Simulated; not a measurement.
# O, a composed functional: a self-consistent calculation at fixed positions

Program: an electronic-structure code (development build), plane waves with its own PAW datasets. The system is an isolated atom, molecule or cluster in a periodic box.

## Input

Lengths are in Å, energies in eV and positions fractional. Keys for the starting density, mixing and convergence are left out.

```yaml
crystal:
  lattice:
    - [8.776488, 0.0, 0.0]
    - [0.0, 8.482114, 0.0]
    - [0.0, 0.0, 9.781791]
  atoms:
    - { symbol: O, position: [0.18863, 0.614665, 0.873212] }
kpoints:
  mp_grid: { grid: [1, 1, 1], shift: [0.0, 0.0, 0.0] }
magnetization:
  spin_polarized: false
scf:
  occupations: { method: fermi_dirac, width: 0.0201 }
  lower_state_search: "off"
hamiltonian:
  pseudopotentials: { kind: paw }
  xc: { exchange: { pbe: 0.14, rpw86: 0.86 }, correlation: pbe }
basis:
  ecutwfc: 420
```

## Result

- Free energy: -565.0932 eV per cell, -565.0932 eV per atom (its zero depends on the PAW datasets)
- Energy extrapolated to zero smearing: -565.0548 eV per cell
- Valence electrons: 6
- k-points at the start of the run: 1
- Spin: not polarised

Electrons near each atom are the smooth valence density's integral over a sphere (radii in Å: O 0.95). The spheres may overlap, only waves up to 11 Å⁻¹ are summed, and the values aren't ionic charges.

| Atom | Electrons |
|---|---|
| O 1 | 5.00 |

Long-wave Fourier components of the smooth valence density, as its integral over the cell times exp(-iG·r), in electrons:

| h k l | d, Å | Re | Im |
|---|---|---|---|
| 0 0 1 | 9.782 | 4.04 | 4.14 |
| 1 0 0 | 8.777 | 2.15 | -5.31 |
| 0 1 0 | 8.482 | -4.29 | 3.77 |
| 1 0 1 | 6.532 | 5.11 | -2.09 |
| 1 0 -1 | 6.532 | -2.21 | -5.07 |
| 0 1 1 | 6.408 | -5.49 | -0.42 |
| 0 1 -1 | 6.408 | -0.30 | 5.50 |
| 1 1 0 | 6.099 | 1.79 | 5.16 |
| 1 -1 0 | 6.099 | -4.88 | 2.45 |
| 1 1 1 | 5.176 | -2.35 | 4.72 |
| 1 1 -1 | 5.176 | 4.77 | 2.24 |
| 1 -1 1 | 5.176 | -4.98 | -1.72 |
| 1 -1 -1 | 5.176 | -1.61 | 5.02 |
| 0 0 2 | 4.891 | -0.12 | 5.19 |

This state isn't known to be the ground state.
